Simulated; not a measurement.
# Cd6Lu2, PBE: a self-consistent calculation at fixed positions

Program: an electronic-structure code (development build), plane waves with its own PAW datasets. The cell matches entry 1524111 of the Crystallography Open Database, at 0.991 times its volume per atom.

## Input

Lengths are in Å, energies in eV and positions fractional. Keys for the starting density, mixing and convergence are left out.

```yaml
crystal:
  lattice:
    - [3.559201, 5.242593, 0.0]
    - [3.559201, -5.242593, 0.0]
    - [0.0, 0.0, -4.756568]
  atoms:
    - { symbol: Cd, position: [0.3079, 0.1179, 0.75] }
    - { symbol: Cd, position: [0.6921, 0.8821, 0.25] }
    - { symbol: Cd, position: [0.1179, 0.3079, 0.25] }
    - { symbol: Cd, position: [0.8821, 0.6921, 0.75] }
    - { symbol: Lu, position: [0.3679, 0.6321, 0.75] }
    - { symbol: Lu, position: [0.6321, 0.3679, 0.25] }
    - { symbol: Cd, position: [0.8249, 0.1751, 0.75] }
    - { symbol: Cd, position: [0.1751, 0.8249, 0.25] }
kpoints:
  mp_grid: { grid: [3, 3, 4], shift: [0.5, 0.5, 0.5] }
magnetization:
  spin_polarized: false
scf:
  occupations: { method: fermi_dirac }
  lower_state_search: "off"
hamiltonian:
  pseudopotentials: { kind: paw }
  xc: pbe
basis:
  ecutwfc: 420
```

## Result

- Free energy: -78993.2384 eV per cell, -9874.1548 eV per atom (its zero depends on the PAW datasets)
- Energy extrapolated to zero smearing: -78993.1441 eV per cell
- Valence electrons: 170
- k-points at the start of the run: 8
- Spin: not polarised

Electrons near each atom are the smooth valence density's integral over a sphere (radii in Å: Cd 1.40, Lu 1.40). The spheres may overlap, only waves up to 11 Å⁻¹ are summed, and the values aren't ionic charges.

| Atom | Electrons |
|---|---|
| Cd 1 | 18.84 |
| Cd 2 | 18.84 |
| Cd 3 | 18.84 |
| Cd 4 | 18.84 |
| Lu 5 | 22.82 |
| Lu 6 | 22.82 |
| Cd 7 | 18.82 |
| Cd 8 | 18.82 |

Long-wave Fourier components of the smooth valence density, as its integral over the cell times exp(-iG·r), in electrons:

| h k l | d, Å | Re | Im |
|---|---|---|---|
| 0 1 0 | 5.889 | -0.22 | 0.00 |
| 1 0 0 | 5.889 | -0.22 | 0.00 |
| 1 -1 0 | 5.243 | 1.26 | 0.00 |
| 0 1 1 | 3.700 | -8.92 | 0.00 |
| 0 1 -1 | 3.700 | 8.92 | 0.00 |
| 1 0 1 | 3.700 | 8.92 | 0.00 |
| 1 0 -1 | 3.700 | -8.92 | 0.00 |
| 1 1 0 | 3.559 | 14.0 | 0.00 |
| 1 -1 1 | 3.523 | -5.84 | 0.00 |
| 1 -1 -1 | 3.523 | 5.84 | 0.00 |
| 1 -2 0 | 3.137 | -2.34 | 0.00 |
| 2 -1 0 | 3.137 | -2.34 | 0.00 |
| 0 2 0 | 2.945 | -36.1 | 0.00 |
| 2 0 0 | 2.945 | -36.1 | 0.00 |

This state isn't known to be the ground state.
